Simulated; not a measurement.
# Pt4In2Sr3, a composed functional: a self-consistent calculation at fixed positions

Program: an electronic-structure code (development build), plane waves with its own PAW datasets. The cell is a crystal's, with a point defect. It was generated, and needn't be a real material.

## Input

Lengths are in Å, energies in eV and positions fractional. Keys for the starting density, mixing and convergence are left out.

```yaml
crystal:
  lattice:
    - [5.153372, 3.000064, 0.021092]
    - [5.153868, -3.000914, 0.041905]
    - [1.849388, 0.027934, -8.107203]
  atoms:
    - { symbol: Pt, position: [0.261626, 0.993909, 0.000191] }
    - { symbol: Pt, position: [0.001565, 0.731304, 0.487794] }
    - { symbol: Pt, position: [0.7448, 0.990558, 0.998294] }
    - { symbol: Pt, position: [0.995837, 0.254637, 0.495749] }
    - { symbol: In, position: [0.140745, 0.863513, 0.74971] }
    - { symbol: In, position: [0.86626, 0.119047, 0.248203] }
    - { symbol: Sr, position: [0.488097, 0.224008, 0.646532] }
    - { symbol: Sr, position: [0.785421, 0.523458, 0.864596] }
    - { symbol: Sr, position: [0.218503, 0.482169, 0.148183] }
kpoints:
  mp_grid: { grid: [4, 4, 3], shift: [0.5, 0.5, 0.0] }
magnetization:
  spin_polarized: false
scf:
  occupations: { method: fermi_dirac }
  lower_state_search: "off"
hamiltonian:
  pseudopotentials: { kind: paw }
  xc: { exchange: pbe, correlation: pbe }
basis:
  ecutwfc: 420
```

## Result

- Free energy: -71925.5221 eV per cell, -7991.7247 eV per atom (its zero depends on the PAW datasets)
- Energy extrapolated to zero smearing: -71925.4409 eV per cell
- Valence electrons: 128
- k-points at the start of the run: 24
- Spin: not polarised

Electrons near each atom are the smooth valence density's integral over a sphere (radii in Å: Pt 1.40, In 1.40, Sr 1.40). The spheres may overlap, only waves up to 11 Å⁻¹ are summed, and the values aren't ionic charges.

| Atom | Electrons |
|---|---|
| Pt 1 | 16.94 |
| Pt 2 | 16.87 |
| Pt 3 | 16.95 |
| Pt 4 | 16.87 |
| In 5 | 11.58 |
| In 6 | 11.62 |
| Sr 7 | 8.04 |
| Sr 8 | 8.07 |
| Sr 9 | 8.05 |

Long-wave Fourier components of the smooth valence density, as its integral over the cell times exp(-iG·r), in electrons:

| h k l | d, Å | Re | Im |
|---|---|---|---|
| 0 0 1 | 8.118 | 5.77 | 4.90 |
| 0 1 0 | 5.158 | 29.4 | -4.63 |
| 1 0 0 | 5.150 | 38.1 | -0.59 |
| 1 1 0 | 5.032 | 10.7 | 7.55 |
| 1 1 1 | 4.763 | 4.41 | -5.55 |
| 1 0 1 | 4.598 | -19.3 | -6.50 |
| 0 1 1 | 4.576 | 12.4 | 6.34 |
| 0 1 -1 | 4.160 | 30.4 | 4.59 |
| 1 0 -1 | 4.136 | -28.4 | 7.11 |
| 0 0 2 | 4.059 | 31.2 | -2.83 |
| 1 1 -1 | 3.914 | -7.47 | -2.54 |
| 1 1 2 | 3.558 | -5.11 | -2.66 |
| 1 0 2 | 3.386 | 2.23 | 8.83 |
| 0 1 2 | 3.366 | 4.96 | 0.69 |

This state isn't known to be the ground state.
